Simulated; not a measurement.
# Mg3Li, r2SCAN: a self-consistent calculation at fixed positions

Program: an electronic-structure code (development build), plane waves with its own PAW datasets. The cell is a known structure type with other elements put in, then strained and with its atoms displaced. It was generated, and needn't be a real material.

## Input

Lengths are in Å, energies in eV and positions fractional. Keys for the starting density, mixing and convergence are left out.

```yaml
crystal:
  lattice:
    - [-0.004886, 3.197752, 3.167529]
    - [3.101037, 0.034226, 3.128417]
    - [3.146563, 3.204167, -0.0113]
  atoms:
    - { symbol: Mg, position: [0.213909, 0.337035, 0.246734] }
    - { symbol: Mg, position: [0.707497, 0.782995, 0.693746] }
    - { symbol: Mg, position: [0.03043, 0.037311, 0.909504] }
    - { symbol: Li, position: [0.523965, 0.555681, 0.443053] }
kpoints:
  mp_grid: { grid: [5, 5, 5], shift: [0.0, 0.5, 0.0] }
magnetization:
  spin_polarized: false
scf:
  occupations: { method: cold, width: 0.2963 }
  lower_state_search: "off"
hamiltonian:
  pseudopotentials: { kind: paw }
  xc: r2scan
basis:
  ecutwfc: 500
```

## Result

- Free energy: -5982.5933 eV per cell, -1495.6483 eV per atom (its zero depends on the PAW datasets)
- Energy extrapolated to zero smearing: -5982.5923 eV per cell
- Valence electrons: 33
- k-points at the start of the run: 63
- Spin: not polarised

Electrons near each atom are the smooth valence density's integral over a sphere (radii in Å: Mg 1.40, Li 1.40). The spheres may overlap, only waves up to 11 Å⁻¹ are summed, and the values aren't ionic charges.

| Atom | Electrons |
|---|---|
| Mg 1 | 9.21 |
| Mg 2 | 9.19 |
| Mg 3 | 9.29 |
| Li 4 | 3.03 |

Long-wave Fourier components of the smooth valence density, as its integral over the cell times exp(-iG·r), in electrons:

| h k l | d, Å | Re | Im |
|---|---|---|---|
| 0 0 1 | 3.667 | 1.98 | 2.97 |
| 1 0 0 | 3.657 | 5.19 | -1.24 |
| 1 1 1 | 3.649 | 11.0 | 1.73 |
| 0 1 0 | 3.596 | 3.07 | -0.09 |
| 1 0 1 | 3.184 | -4.30 | -2.94 |
| 1 1 0 | 3.153 | -5.82 | -2.10 |
| 0 1 1 | 3.126 | -4.62 | 4.98 |
| 2 1 1 | 2.250 | 18.5 | 2.67 |
| 1 1 2 | 2.245 | 16.4 | 6.90 |
| 1 0 -1 | 2.238 | 17.8 | -4.23 |
| 0 1 -1 | 2.230 | 15.7 | -11.9 |
| 1 -1 0 | 2.216 | 17.3 | 7.59 |
| 1 2 1 | 2.202 | 17.3 | -4.58 |
| 2 1 2 | 1.924 | -1.71 | -0.05 |

This state isn't known to be the ground state.
